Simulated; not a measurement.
# GeLiAl, BLYP: a self-consistent calculation at fixed positions

Program: an electronic-structure code (development build), plane waves with its own PAW datasets. The cell is a slab in vacuum. It was generated, and needn't be a real material.

## Input

Lengths are in Å, energies in eV and positions fractional. Keys for the starting density, mixing and convergence are left out.

```yaml
crystal:
  lattice:
    - [4.258429, 0.0, 0.0]
    - [-2.292361, 3.627254, 0.0]
    - [0.0, 0.0, 18.66341033]
  atoms:
    - { symbol: Ge, position: [0.349342, 0.676068, 0.49940042] }
    - { symbol: Li, position: [0.01179, 0.992547, 0.54456341] }
    - { symbol: Al, position: [0.676153, 0.335632, 0.45543659] }
kpoints:
  mp_grid: { grid: [5, 5, 1], shift: [0.0, 0.5, 0.0] }
magnetization:
  spin_polarized: false
scf:
  occupations: { method: methfessel_paxton, width: 0.2129 }
  lower_state_search: "off"
hamiltonian:
  pseudopotentials: { kind: paw }
  xc: blyp
efield:
  axis: 3
  dipole_correction: true
basis:
  ecutwfc: 420
```

## Result

- Free energy: -5051.0405 eV per cell, -1683.6802 eV per atom (its zero depends on the PAW datasets)
- Energy extrapolated to zero smearing: -5051.0410 eV per cell
- Valence electrons: 20
- k-points at the start of the run: 13
- Spin: not polarised

Electrons near each atom are the smooth valence density's integral over a sphere (radii in Å: Ge 1.40, Li 1.40, Al 1.40). The spheres may overlap, only waves up to 11 Å⁻¹ are summed, and the values aren't ionic charges.

| Atom | Electrons |
|---|---|
| Ge 1 | 13.07 |
| Li 2 | 2.71 |
| Al 3 | 1.97 |

Long-wave Fourier components of the smooth valence density, as the integral over the cell of the density times exp(-iG·r), in electrons:

| h k l | d, Å | Re | Im |
|---|---|---|---|
| 0 0 1 | 18.663 | -19.4 | -0.05 |
| 0 0 2 | 9.332 | 17.9 | -0.01 |
| 0 0 3 | 6.221 | -15.9 | 0.23 |
| 0 0 4 | 4.666 | 13.6 | -0.55 |
| 1 -1 0 | 3.744 | -3.62 | 8.69 |
| 0 0 5 | 3.733 | -11.6 | 0.86 |
| 1 -1 1 | 3.671 | 3.54 | -8.01 |
| 1 -1 -1 | 3.671 | 3.70 | -9.31 |
| 0 1 0 | 3.627 | -3.30 | 9.00 |
| 1 0 0 | 3.600 | -4.70 | -8.11 |
| 0 1 1 | 3.561 | 3.15 | -8.33 |
| 0 1 -1 | 3.561 | 3.46 | -9.59 |
| 1 0 1 | 3.535 | 4.87 | 8.69 |
| 1 0 -1 | 3.535 | 4.53 | 7.45 |

This state isn't known to be the ground state.
